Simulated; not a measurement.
# BeMg, a composed functional: a self-consistent calculation at fixed positions

Program: an electronic-structure code (development build), plane waves with its own PAW datasets. The cell is a known structure type with other elements put in, at an estimated volume. It was generated, and needn't be a real material.

## Input

Lengths are in Å, energies in eV and positions fractional. Keys for the starting density, mixing and convergence are left out.

```yaml
crystal:
  lattice:
    - [2.915749, 0.0, 0.0]
    - [0.0, 2.915749, 0.0]
    - [0.0, 0.0, 2.915749]
  atoms:
    - { symbol: Be, position: [0.5, 0.5, 0.5] }
    - { symbol: Mg, position: [0.0, 0.0, 0.0] }
kpoints:
  mp_grid: { grid: [6, 6, 6], shift: [0.0, 0.0, 0.0] }
magnetization:
  spin_polarized: false
scf:
  occupations: { method: tetrahedron }
  lower_state_search: "off"
hamiltonian:
  pseudopotentials: { kind: paw }
  xc: { exchange: pbe, correlation: none }
basis:
  ecutwfc: 420
```

## Result

- Free energy: -1999.4941 eV per cell, -999.7471 eV per atom (its zero depends on the PAW datasets)
- Valence electrons: 12
- k-points at the start of the run: 20
- Spin: not polarised

Electrons near each atom are the smooth valence density's integral over a sphere (radii in Å: Be 1.31, Mg 1.40). The spheres may overlap, only waves up to 11 Å⁻¹ are summed, and the values aren't ionic charges.

| Atom | Electrons |
|---|---|
| Be 1 | 1.94 |
| Mg 2 | 9.36 |

Long-wave Fourier components of the smooth valence density, as its integral over the cell times exp(-iG·r), in electrons:

| h k l | d, Å | Re | Im |
|---|---|---|---|
| 0 0 1 | 2.916 | 6.46 | 0.00 |
| 0 1 0 | 2.916 | 6.46 | 0.00 |
| 1 0 0 | 2.916 | 6.46 | 0.00 |
| 0 1 1 | 2.062 | 5.89 | 0.00 |
| 0 1 -1 | 2.062 | 5.89 | 0.00 |
| 1 0 1 | 2.062 | 5.89 | 0.00 |
| 1 0 -1 | 2.062 | 5.89 | 0.00 |
| 1 1 0 | 2.062 | 5.89 | 0.00 |
| 1 -1 0 | 2.062 | 5.89 | 0.00 |
| 1 1 1 | 1.683 | 5.17 | 0.00 |
| 1 1 -1 | 1.683 | 5.17 | 0.00 |
| 1 -1 1 | 1.683 | 5.17 | 0.00 |
| 1 -1 -1 | 1.683 | 5.17 | 0.00 |
| 0 0 2 | 1.458 | 4.41 | 0.00 |

This state isn't known to be the ground state.
